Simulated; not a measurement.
# Mg2N3Be4, r2SCAN: a self-consistent calculation at fixed positions

Program: an electronic-structure code (development build), plane waves with its own PAW datasets. The cell is a crystal's, with a point defect. It was generated, and needn't be a real material.

## Input

Lengths are in Å, energies in eV and positions fractional. Keys for the starting density, mixing and convergence are left out.

```yaml
crystal:
  lattice:
    - [4.329756, 2.517264, -0.003987]
    - [-1.433075, 2.499636, 0.00539]
    - [1.440269, 2.514506, 4.971141]
  atoms:
    - { symbol: Mg, position: [0.018858, 0.925174, 0.018322] }
    - { symbol: Mg, position: [0.517588, 0.528712, 0.996447] }
    - { symbol: "N", position: [0.009116, 0.348825, 0.293526] }
    - { symbol: "N", position: [0.540778, 0.845798, 0.282002] }
    - { symbol: "N", position: [0.517092, 0.176024, 0.728451] }
    - { symbol: Be, position: [0.371205, 0.681352, 0.615051] }
    - { symbol: Be, position: [0.868316, 0.17101, 0.599486] }
    - { symbol: Be, position: [0.159745, 0.802709, 0.384882] }
    - { symbol: Be, position: [0.672323, 0.35899, 0.378555] }
kpoints:
  mp_grid: { grid: [4, 6, 4], shift: [0.0, 0.0, 0.0] }
magnetization:
  spin_polarized: false
scf:
  occupations: { method: gaussian, width: 0.0936 }
  lower_state_search: "off"
hamiltonian:
  pseudopotentials: { kind: paw }
  xc: r2scan
basis:
  ecutwfc: 500
```

## Result

- Free energy: -5385.1564 eV per cell, -598.3507 eV per atom (its zero depends on the PAW datasets)
- Energy extrapolated to zero smearing: -5385.1543 eV per cell
- Valence electrons: 43
- k-points at the start of the run: 52
- Spin: not polarised

Electrons near each atom are the smooth valence density's integral over a sphere (radii in Å: Mg 1.40, N 1.02, Be 1.31). The spheres may overlap, only waves up to 11 Å⁻¹ are summed, and the values aren't ionic charges.

| Atom | Electrons |
|---|---|
| Mg 1 | 9.74 |
| Mg 2 | 9.73 |
| N 3 | 5.37 |
| N 4 | 5.25 |
| N 5 | 5.23 |
| Be 6 | 3.32 |
| Be 7 | 4.06 |
| Be 8 | 3.33 |
| Be 9 | 4.59 |

Long-wave Fourier components of the smooth valence density, as its integral over the cell times exp(-iG·r), in electrons:

| h k l | d, Å | Re | Im |
|---|---|---|---|
| 0 0 1 | 4.970 | 10.4 | -5.01 |
| 1 0 0 | 4.476 | -3.93 | 1.32 |
| 1 0 1 | 4.470 | 0.40 | -5.72 |
| 0 1 1 | 2.770 | 2.72 | 5.65 |
| 1 0 -1 | 2.765 | -0.26 | 3.89 |
| 0 1 0 | 2.765 | 0.62 | 1.52 |
| 1 0 2 | 2.761 | 2.71 | -1.56 |
| 2 0 1 | 2.504 | 9.18 | -5.35 |
| 1 1 1 | 2.504 | 5.82 | 3.55 |
| 1 -1 0 | 2.491 | 7.08 | -0.32 |
| 0 0 2 | 2.485 | 4.82 | 0.68 |
| 1 1 2 | 2.239 | 18.6 | -1.11 |
| 2 0 0 | 2.238 | 19.3 | -4.89 |
| 2 0 2 | 2.235 | 5.92 | -0.49 |

This state isn't known to be the ground state.
